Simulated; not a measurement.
# Cu4Zn2Ge2S7, PBE: a self-consistent calculation at fixed positions

Program: an electronic-structure code (development build), plane waves with its own PAW datasets. The cell is a crystal's, with a point defect. It was generated, and needn't be a real material.

## Input

Lengths are in Å, energies in eV and positions fractional. Keys for the starting density, mixing and convergence are left out.

```yaml
crystal:
  lattice:
    - [7.380606, -0.022162, 0.024164]
    - [-0.019071, 6.397598, 0.026886]
    - [0.019947, 0.025791, 6.16519]
  atoms:
    - { symbol: Cu, position: [0.232834, 0.193688, 0.348996], spin: 1.0 }
    - { symbol: Cu, position: [0.229054, 0.871372, 0.831787], spin: 1.0 }
    - { symbol: Cu, position: [0.748909, 0.186974, 0.342938], spin: 1.0 }
    - { symbol: Cu, position: [0.735697, 0.826034, 0.829376], spin: 1.0 }
    - { symbol: Zn, position: [0.991092, 0.374534, 0.832158] }
    - { symbol: Zn, position: [0.497889, 0.670891, 0.345563] }
    - { symbol: Ge, position: [0.006041, 0.655838, 0.381702] }
    - { symbol: Ge, position: [0.508324, 0.29839, 0.847962] }
    - { symbol: S, position: [0.980566, 0.375454, 0.455836] }
    - { symbol: S, position: [0.49534, 0.654625, 0.973397] }
    - { symbol: S, position: [0.012263, 0.683728, 0.98276] }
    - { symbol: S, position: [0.294934, 0.164383, 0.971753] }
    - { symbol: S, position: [0.246025, 0.83426, 0.477446] }
    - { symbol: S, position: [0.721469, 0.157698, 0.921833] }
    - { symbol: S, position: [0.773213, 0.841382, 0.442588] }
kpoints:
  mp_grid: { grid: [3, 3, 3], shift: [0.0, 0.5, 0.0] }
magnetization:
  spin_polarized: true
scf:
  occupations: { method: fermi_dirac }
hamiltonian:
  pseudopotentials: { kind: paw }
  xc: pbe
basis:
  ecutwfc: 420
```

## Result

- Free energy: -48042.0077 eV per cell, -3202.8005 eV per atom (its zero depends on the PAW datasets)
- Energy extrapolated to zero smearing: -48042.0036 eV per cell
- Valence electrons: 170
- k-points at the start of the run: 14
- Spin: collinear, with every site's spin moment under 0.01 μB

Electrons near each atom are the smooth valence density's integral over a sphere (radii in Å: Cu 1.40, Zn 1.40, Ge 1.40, S 1.32). The spheres may overlap, only waves up to 11 Å⁻¹ are summed, and the values aren't ionic charges.

| Atom | Electrons |
|---|---|
| Cu 1 | 18.41 |
| Cu 2 | 18.99 |
| Cu 3 | 18.43 |
| Cu 4 | 18.75 |
| Zn 5 | 11.35 |
| Zn 6 | 11.28 |
| Ge 7 | 13.92 |
| Ge 8 | 13.98 |
| S 9 | 5.99 |
| S 10 | 5.42 |
| S 11 | 5.52 |
| S 12 | 5.82 |
| S 13 | 5.56 |
| S 14 | 5.87 |
| S 15 | 5.55 |

Long-wave Fourier components of the smooth valence density, as its integral over the cell times exp(-iG·r), in electrons:

| h k l | d, Å | Re | Im |
|---|---|---|---|
| 1 0 0 | 7.380 | 6.06 | 0.99 |
| 0 1 0 | 6.397 | 11.9 | 1.11 |
| 0 0 1 | 6.165 | -0.72 | 4.90 |
| 1 -1 0 | 4.849 | -6.18 | -6.42 |
| 1 1 0 | 4.820 | -7.47 | -0.04 |
| 1 0 1 | 4.747 | -13.2 | -3.10 |
| 1 0 -1 | 4.716 | -10.5 | 3.65 |
| 0 1 1 | 4.458 | -14.9 | 12.2 |
| 0 1 -1 | 4.421 | 21.1 | -0.95 |
| 1 1 1 | 3.817 | -0.13 | 0.50 |
| 1 -1 -1 | 3.815 | -6.50 | -6.13 |
| 1 -1 1 | 3.807 | 13.1 | -8.65 |
| 1 1 -1 | 3.778 | 2.95 | 5.81 |
| 2 0 0 | 3.690 | -25.1 | -9.14 |

This state isn't known to be the ground state.
